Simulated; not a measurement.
# RbCd4As3, PBE with spin-orbit coupling: a self-consistent calculation at fixed positions

Program: an electronic-structure code (development build), plane waves with its own PAW datasets. The cell is strained, with displaced atoms. It was generated, and needn't be a real material.

## Input

Lengths are in Å, energies in eV and positions fractional. Keys for the starting density, mixing and convergence are left out.

```yaml
crystal:
  lattice:
    - [4.54343, 0.07206, -0.086663]
    - [-2.209309, 3.870127, 0.027349]
    - [-2.4894, 1.215235, 12.594097]
  atoms:
    - { symbol: Rb, position: [0.452215, 0.480265, 0.501775] }
    - { symbol: Cd, position: [0.053047, 0.875696, 0.254701] }
    - { symbol: Cd, position: [0.95639, 0.110701, 0.743418] }
    - { symbol: Cd, position: [0.324797, 0.72448, 0.906879] }
    - { symbol: Cd, position: [0.706057, 0.312084, 0.099294] }
    - { symbol: As, position: [0.194685, 0.752412, 0.70239] }
    - { symbol: As, position: [0.773079, 0.249637, 0.305757] }
    - { symbol: As, position: [0.970058, 0.951274, 0.989461] }
kpoints:
  mp_grid: { grid: [5, 5, 2], shift: [0.0, 0.5, 0.5] }
magnetization:
  noncollinear: true
  spin_orbit: true
scf:
  occupations: { method: cold, width: 0.1921 }
hamiltonian:
  pseudopotentials: { kind: paw_fr }
  xc: pbe
basis:
  ecutwfc: 420
```

## Result

- Free energy: -50866.6244 eV per cell, -6358.3280 eV per atom (its zero depends on the PAW datasets)
- Energy extrapolated to zero smearing: -50866.6253 eV per cell
- Valence electrons: 134
- k-points at the start of the run: 25
- Spin: spinor wavefunctions, with every site's spin moment under 0.01 μB

Electrons near each atom are the smooth valence density's integral over a sphere (radii in Å: Rb 1.40, Cd 1.40, As 1.40). The spheres may overlap, only waves up to 11 Å⁻¹ are summed, and the values aren't ionic charges.

| Atom | Electrons |
|---|---|
| Rb 1 | 7.46 |
| Cd 2 | 18.75 |
| Cd 3 | 18.81 |
| Cd 4 | 18.77 |
| Cd 5 | 18.69 |
| As 6 | 14.17 |
| As 7 | 14.11 |
| As 8 | 14.01 |

Long-wave Fourier components of the smooth valence density, as its integral over the cell times exp(-iG·r), in electrons:

| h k l | d, Å | Re | Im |
|---|---|---|---|
| 0 0 1 | 12.549 | 27.4 | 0.68 |
| 0 0 2 | 6.274 | -24.2 | 1.80 |
| 0 0 3 | 4.183 | 21.8 | 1.54 |
| 1 0 0 | 3.942 | 30.4 | 1.38 |
| 1 0 -1 | 3.923 | -23.8 | 1.88 |
| 0 1 0 | 3.887 | 20.4 | 4.83 |
| 1 -1 -1 | 3.863 | 24.1 | -5.30 |
| 0 1 1 | 3.818 | -9.59 | 9.67 |
| 1 -1 0 | 3.771 | -14.5 | -4.38 |
| 1 0 1 | 3.618 | 31.6 | 5.17 |
| 1 -1 -2 | 3.617 | 28.1 | 3.41 |
| 0 1 -1 | 3.616 | 26.1 | 2.09 |
| 1 0 -2 | 3.573 | -43.6 | 3.29 |
| 0 1 2 | 3.456 | -33.5 | 6.62 |

This state isn't known to be the ground state.
